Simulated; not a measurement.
# GeAg2S4Ba, PBE: a self-consistent calculation at fixed positions

Program: an electronic-structure code (development build), plane waves with its own PAW datasets. The cell is strained, with displaced atoms. It was generated, and needn't be a real material.

## Input

Lengths are in Å, energies in eV and positions fractional. Keys for the starting density, mixing and convergence are left out.

```yaml
crystal:
  lattice:
    - [-3.361469, 3.292248, 3.944802]
    - [3.348388, -3.358021, 3.98968]
    - [3.417594, 3.414146, -4.00082]
  atoms:
    - { symbol: Ge, position: [0.468338, 0.523277, 0.029837] }
    - { symbol: Ag, position: [0.725323, 0.204525, 0.421724] }
    - { symbol: Ag, position: [0.253369, 0.750276, 0.484185] }
    - { symbol: S, position: [0.516051, 0.537029, 0.379428] }
    - { symbol: S, position: [0.458352, 0.819215, 0.994108] }
    - { symbol: S, position: [0.118996, 0.138697, 0.586065] }
    - { symbol: S, position: [0.866206, 0.48052, 0.01113] }
    - { symbol: Ba, position: [0.033748, 0.027859, 0.007129] }
kpoints:
  mp_grid: { grid: [4, 4, 4], shift: [0.0, 0.0, 0.5] }
magnetization:
  spin_polarized: false
scf:
  occupations: { method: methfessel_paxton, width: 0.0111 }
  lower_state_search: "off"
hamiltonian:
  pseudopotentials: { kind: paw }
  xc: pbe
basis:
  ecutwfc: 420
```

## Result

- Free energy: -29037.9414 eV per cell, -3629.7427 eV per atom (its zero depends on the PAW datasets)
- Energy extrapolated to zero smearing: -29037.9414 eV per cell
- Valence electrons: 86
- k-points at the start of the run: 32
- Spin: not polarised

Electrons near each atom are the smooth valence density's integral over a sphere (radii in Å: Ge 1.40, Ag 1.40, S 1.32, Ba 1.40). The spheres may overlap, only waves up to 11 Å⁻¹ are summed, and the values aren't ionic charges.

| Atom | Electrons |
|---|---|
| Ge 1 | 13.65 |
| Ag 2 | 18.15 |
| Ag 3 | 18.12 |
| S 4 | 5.62 |
| S 5 | 5.79 |
| S 6 | 5.38 |
| S 7 | 5.30 |
| Ba 8 | 7.37 |

Long-wave Fourier components of the smooth valence density, as the integral over the cell of the density times exp(-iG·r), in electrons:

| h k l | d, Å | Re | Im |
|---|---|---|---|
| 0 1 -1 | 5.163 | -8.07 | -0.75 |
| 1 0 -1 | 5.156 | -11.1 | -4.64 |
| 0 1 0 | 5.140 | -4.90 | 2.36 |
| 1 0 0 | 5.080 | -10.6 | -4.31 |
| 0 0 1 | 4.802 | -10.4 | -12.5 |
| 1 -1 0 | 4.723 | -12.0 | 7.61 |
| 1 1 -1 | 3.967 | -20.3 | 3.07 |
| 1 -1 -1 | 3.383 | 28.3 | -4.26 |
| 1 -1 1 | 3.353 | 30.9 | 6.41 |
| 1 1 -2 | 3.080 | 35.5 | -15.8 |
| 0 2 -1 | 3.052 | 37.3 | 5.74 |
| 1 1 0 | 3.038 | 37.5 | -4.16 |
| 2 0 -1 | 3.023 | 35.1 | 8.22 |
| 1 0 -2 | 2.849 | 2.99 | -4.29 |

This state isn't known to be the ground state.
